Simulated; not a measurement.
# Ca4Hg4, a composed functional: a self-consistent calculation at fixed positions

Program: an electronic-structure code (development build), plane waves with its own PAW datasets. The cell is a known structure type with other elements put in, at an estimated volume. It was generated, and needn't be a real material.

## Input

Lengths are in Å, energies in eV and positions fractional. Keys for the starting density, mixing and convergence are left out.

```yaml
crystal:
  lattice:
    - [8.071238, 0.0, 0.0]
    - [0.0, 4.784295, 0.0]
    - [0.0, 0.0, 6.28466]
  atoms:
    - { symbol: Ca, position: [0.179, 0.25, 0.135] }
    - { symbol: Ca, position: [0.321, 0.75, 0.635] }
    - { symbol: Ca, position: [0.679, 0.25, 0.365] }
    - { symbol: Ca, position: [0.821, 0.75, 0.865] }
    - { symbol: Hg, position: [0.056, 0.25, 0.62] }
    - { symbol: Hg, position: [0.444, 0.75, 0.12] }
    - { symbol: Hg, position: [0.556, 0.25, 0.88] }
    - { symbol: Hg, position: [0.944, 0.75, 0.38] }
kpoints:
  mp_grid: { grid: [1, 2, 2], shift: [0, 0, 0] }
magnetization:
  spin_polarized: false
scf:
  occupations: { method: fermi_dirac }
hamiltonian:
  pseudopotentials: { kind: paw }
  xc: { exchange: pbe, correlation: pbe, exx: { coeff: 0.376 } }
basis:
  ecutwfc: 420
```

## Result

The hybrid ran on the mesh above. Its free energy and density were then corrected to a 3×4×3 mesh, by adding the change that a PBE run showed between the two meshes.

- Free energy: -62533.8675 eV per cell, -7816.7334 eV per atom (its zero depends on the PAW datasets)
- Valence electrons: 120
- k-points at the start of the run: 4
- Spin: not polarised

Electrons near each atom are the smooth valence density's integral over a sphere (radii in Å: Ca 1.40, Hg 1.40). The spheres may overlap, only waves up to 11 Å⁻¹ are summed, and the values aren't ionic charges.

| Atom | Electrons |
|---|---|
| Ca 1 | 8.29 |
| Ca 2 | 8.29 |
| Ca 3 | 8.29 |
| Ca 4 | 8.29 |
| Hg 5 | 18.62 |
| Hg 6 | 18.62 |
| Hg 7 | 18.62 |
| Hg 8 | 18.62 |

Long-wave Fourier components of the smooth valence density, as its integral over the cell times exp(-iG·r), in electrons:

| h k l | d, Å | Re | Im |
|---|---|---|---|
| 1 0 1 | 4.959 | -36.8 | 0.00 |
| 1 0 -1 | 4.959 | -36.8 | 0.00 |
| 2 0 0 | 4.036 | 29.4 | 0.00 |
| 0 1 1 | 3.807 | 20.9 | 0.00 |
| 0 1 -1 | 3.807 | -20.9 | 0.00 |
| 1 1 1 | 3.443 | -0.65 | 0.00 |
| 1 1 -1 | 3.443 | -0.65 | 0.00 |
| 1 -1 1 | 3.443 | 0.65 | 0.00 |
| 1 -1 -1 | 3.443 | 0.65 | 0.00 |
| 2 0 1 | 3.396 | 10.2 | 0.00 |
| 2 0 -1 | 3.396 | -10.2 | 0.00 |
| 0 0 2 | 3.142 | 0.21 | 0.00 |
| 2 1 0 | 3.085 | -50.6 | 0.00 |
| 2 -1 0 | 3.085 | 50.6 | 0.00 |

This state isn't known to be the ground state.
